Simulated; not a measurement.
# Ga4Th2, HSE06: a self-consistent calculation at fixed positions

Program: an electronic-structure code (development build), plane waves with its own PAW datasets. The cell is a known structure type with other elements put in, at an estimated volume. It was generated, and needn't be a real material.

## Input

Lengths are in Å, energies in eV and positions fractional. Keys for the starting density, mixing and convergence are left out.

```yaml
crystal:
  lattice:
    - [-2.177879, 3.479347, 4.163222]
    - [4.355759, 0.0, 0.0]
    - [2.177879, 3.479347, -4.163222]
  atoms:
    - { symbol: Ga, position: [0.202, 0.159, 0.884] }
    - { symbol: Ga, position: [0.616, 0.159, 0.298] }
    - { symbol: Ga, position: [0.798, 0.841, 0.116] }
    - { symbol: Ga, position: [0.384, 0.841, 0.702] }
    - { symbol: Th, position: [0.807, 0.557, 0.693] }
    - { symbol: Th, position: [0.193, 0.443, 0.307] }
kpoints:
  mp_grid: { grid: [2, 3, 2], shift: [0, 0, 0] }
magnetization:
  spin_polarized: false
scf:
  occupations: { method: fermi_dirac }
hamiltonian:
  pseudopotentials: { kind: paw }
  xc: hse06
basis:
  ecutwfc: 420
```

## Result

The hybrid ran on the mesh above. Its free energy and density were then corrected to a 4×5×4 mesh, by adding the change that a PBE run showed between the two meshes.

- Free energy: -41609.4585 eV per cell, -6934.9097 eV per atom (its zero depends on the PAW datasets)
- Valence electrons: 76
- k-points at the start of the run: 6
- Spin: not polarised

Electrons near each atom are the smooth valence density's integral over a sphere (radii in Å: Ga 1.40, Th 1.40). The spheres may overlap, only waves up to 11 Å⁻¹ are summed, and the values aren't ionic charges.

| Atom | Electrons |
|---|---|
| Ga 1 | 12.17 |
| Ga 2 | 12.17 |
| Ga 3 | 12.17 |
| Ga 4 | 12.17 |
| Th 5 | 8.61 |
| Th 6 | 8.61 |

Long-wave Fourier components of the smooth valence density, as the integral over the cell of the density times exp(-iG·r), in electrons:

| h k l | d, Å | Re | Im |
|---|---|---|---|
| 0 0 1 | 5.340 | 4.47 | 0.00 |
| 1 0 0 | 5.340 | -4.47 | 0.00 |
| 1 0 -1 | 4.163 | -7.93 | 0.00 |
| 0 1 0 | 3.860 | 11.4 | 0.00 |
| 1 -1 -1 | 3.860 | 11.4 | 0.00 |
| 1 0 1 | 3.479 | 23.8 | 0.00 |
| 0 1 -1 | 2.762 | 12.5 | 0.00 |
| 1 1 0 | 2.762 | -12.5 | 0.00 |
| 1 -1 -2 | 2.762 | 12.5 | 0.00 |
| 2 -1 -1 | 2.762 | -12.5 | 0.00 |
| 0 0 2 | 2.670 | -16.3 | 0.00 |
| 2 0 0 | 2.670 | -16.3 | 0.00 |
| 0 1 2 | 2.584 | 20.2 | 0.00 |
| 1 1 1 | 2.584 | 20.2 | 0.00 |

This state isn't known to be the ground state.
